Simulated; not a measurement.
# Ni2As2, LDA +U: a self-consistent calculation at fixed positions

Program: an electronic-structure code (development build), plane waves with its own PAW datasets. The cell is a known structure type with other elements put in, at an estimated volume. It was generated, and needn't be a real material.

## Input

Lengths are in Å, energies in eV and positions fractional. Keys for the starting density, mixing and convergence are left out.

```yaml
crystal:
  lattice:
    - [2.53994092, 2.53994092, 0.0]
    - [-2.53994092, 2.53994092, 0.0]
    - [0.0, 0.0, 5.07988183]
  atoms:
    - { symbol: Ni, position: [0.0, 0.0, 0.0], spin: 3.0 }
    - { symbol: Ni, position: [0.5, 0.5, 0.5], spin: 3.0 }
    - { symbol: As, position: [0.0, 0.0, 0.5] }
    - { symbol: As, position: [0.5, 0.5, 0.0] }
kpoints:
  mp_grid: { grid: [5, 5, 4], shift: [0.0, 0.0, 0.0] }
magnetization:
  spin_polarized: true
scf:
  occupations: { method: fermi_dirac }
hamiltonian:
  pseudopotentials: { kind: paw }
  xc: lda
  hubbard:
    projectors: all-electron-ortho-atomic
    sites: [{ species: Ni, l: d, u_eff: 2.85 }]
basis:
  ecutwfc: 420
```

## Result

- Free energy: -21091.1196 eV per cell, -5272.7799 eV per atom (its zero depends on the PAW datasets)
- Energy extrapolated to zero smearing: -21091.0752 eV per cell
- Valence electrons: 66
- k-points at the start of the run: 18
- Spin: collinear, with every site's spin moment under 0.01 μB

Electrons near each atom are the smooth valence density's integral over a sphere (radii in Å: Ni 1.38, As 1.40). The spheres may overlap, only waves up to 11 Å⁻¹ are summed, and the values aren't ionic charges.

| Atom | Electrons |
|---|---|
| Ni 1 | 17.61 |
| Ni 2 | 17.61 |
| As 3 | 13.98 |
| As 4 | 13.98 |

Long-wave Fourier components of the smooth valence density, as the integral over the cell of the density times exp(-iG·r), in electrons:

| h k l | d, Å | Re | Im |
|---|---|---|---|
| 0 1 1 | 2.933 | 7.28 | 0.00 |
| 0 1 -1 | 2.933 | 7.28 | 0.00 |
| 1 0 1 | 2.933 | 7.28 | 0.00 |
| 1 0 -1 | 2.933 | 7.28 | 0.00 |
| 1 1 0 | 2.540 | 42.6 | 0.00 |
| 1 -1 0 | 2.540 | 42.6 | 0.00 |
| 0 0 2 | 2.540 | 42.6 | 0.00 |
| 0 2 0 | 1.796 | 31.9 | 0.00 |
| 2 0 0 | 1.796 | 31.9 | 0.00 |
| 1 1 2 | 1.796 | 31.9 | 0.00 |
| 1 1 -2 | 1.796 | 31.9 | 0.00 |
| 1 -1 2 | 1.796 | 31.9 | 0.00 |
| 1 -1 -2 | 1.796 | 31.9 | 0.00 |
| 1 2 1 | 1.532 | 5.61 | 0.00 |

This state isn't known to be the ground state.
